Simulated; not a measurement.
# Gd6Cl5C3, PBE: a self-consistent calculation at fixed positions

Program: an electronic-structure code (development build), plane waves with its own PAW datasets. The cell is strained, with displaced atoms. It was generated, and needn't be a real material.

## Input

Lengths are in Å, energies in eV and positions fractional. Keys for the starting density, mixing and convergence are left out.

```yaml
crystal:
  lattice:
    - [0.076057, 3.736327, -0.028894]
    - [8.350748, -1.696502, 0.058785]
    - [-0.42062, 1.938575, -10.14038]
  atoms:
    - { symbol: Gd, position: [0.616198, 0.786375, 0.46138] }
    - { symbol: Gd, position: [0.373293, 0.176141, 0.532097] }
    - { symbol: Cl, position: [0.691465, 0.377295, 0.11669] }
    - { symbol: Cl, position: [0.409443, 0.648661, 0.886698] }
    - { symbol: Cl, position: [0.281637, 0.751752, 0.233381] }
    - { symbol: Cl, position: [0.654556, 0.25315, 0.753315] }
    - { symbol: Gd, position: [0.03882, 0.424487, 0.347566] }
    - { symbol: Gd, position: [0.968407, 0.554833, 0.659565] }
    - { symbol: C, position: [0.116217, 0.89253, 0.650546] }
    - { symbol: C, position: [0.848399, 0.127935, 0.363004] }
    - { symbol: C, position: [0.464767, 0.48773, 0.506423] }
    - { symbol: Cl, position: [0.025836, 0.003558, 0.961251] }
    - { symbol: Gd, position: [0.505293, 0.098862, 0.200259] }
    - { symbol: Gd, position: [0.503455, 0.931659, 0.779798] }
kpoints:
  mp_grid: { grid: [5, 2, 2], shift: [0.0, 0.0, 0.0] }
magnetization:
  spin_polarized: false
scf:
  occupations: { method: fermi_dirac }
  lower_state_search: "off"
hamiltonian:
  pseudopotentials: { kind: paw }
  xc: pbe
basis:
  ecutwfc: 420
```

## Result

- Free energy: -62117.3992 eV per cell, -4436.9571 eV per atom (its zero depends on the PAW datasets)
- Energy extrapolated to zero smearing: -62115.0439 eV per cell
- Valence electrons: 155
- k-points at the start of the run: 12
- Spin: not polarised

Electrons near each atom are the smooth valence density's integral over a sphere (radii in Å: Gd 1.40, Cl 1.28, C 1.06). The spheres may overlap, only waves up to 11 Å⁻¹ are summed, and the values aren't ionic charges.

| Atom | Electrons |
|---|---|
| Gd 1 | 15.83 |
| Gd 2 | 15.93 |
| Cl 3 | 6.26 |
| Cl 4 | 6.22 |
| Cl 5 | 6.22 |
| Cl 6 | 6.28 |
| Gd 7 | 15.91 |
| Gd 8 | 15.90 |
| C 9 | 3.63 |
| C 10 | 3.63 |
| C 11 | 3.66 |
| Cl 12 | 6.32 |
| Gd 13 | 15.95 |
| Gd 14 | 16.17 |

Long-wave Fourier components of the smooth valence density, as its integral over the cell times exp(-iG·r), in electrons:

| h k l | d, Å | Re | Im |
|---|---|---|---|
| 0 0 1 | 10.122 | -35.1 | 2.18 |
| 0 1 0 | 8.373 | 9.01 | -3.48 |
| 0 1 -1 | 6.620 | 29.2 | -3.25 |
| 0 1 1 | 6.296 | -4.42 | 3.77 |
| 0 0 2 | 5.061 | -12.6 | -0.02 |
| 0 1 -2 | 4.433 | 5.81 | 1.04 |
| 0 1 2 | 4.237 | -12.8 | 1.96 |
| 0 2 0 | 4.186 | 8.37 | -4.22 |
| 0 2 -1 | 3.940 | 12.4 | -7.97 |
| 0 2 1 | 3.801 | 9.97 | 9.22 |
| 1 0 1 | 3.620 | -1.83 | 0.53 |
| 1 0 0 | 3.615 | -21.4 | -0.32 |
| 1 -1 1 | 3.573 | 3.61 | -1.21 |
| 1 -1 0 | 3.540 | -32.3 | -2.08 |

This state isn't known to be the ground state.
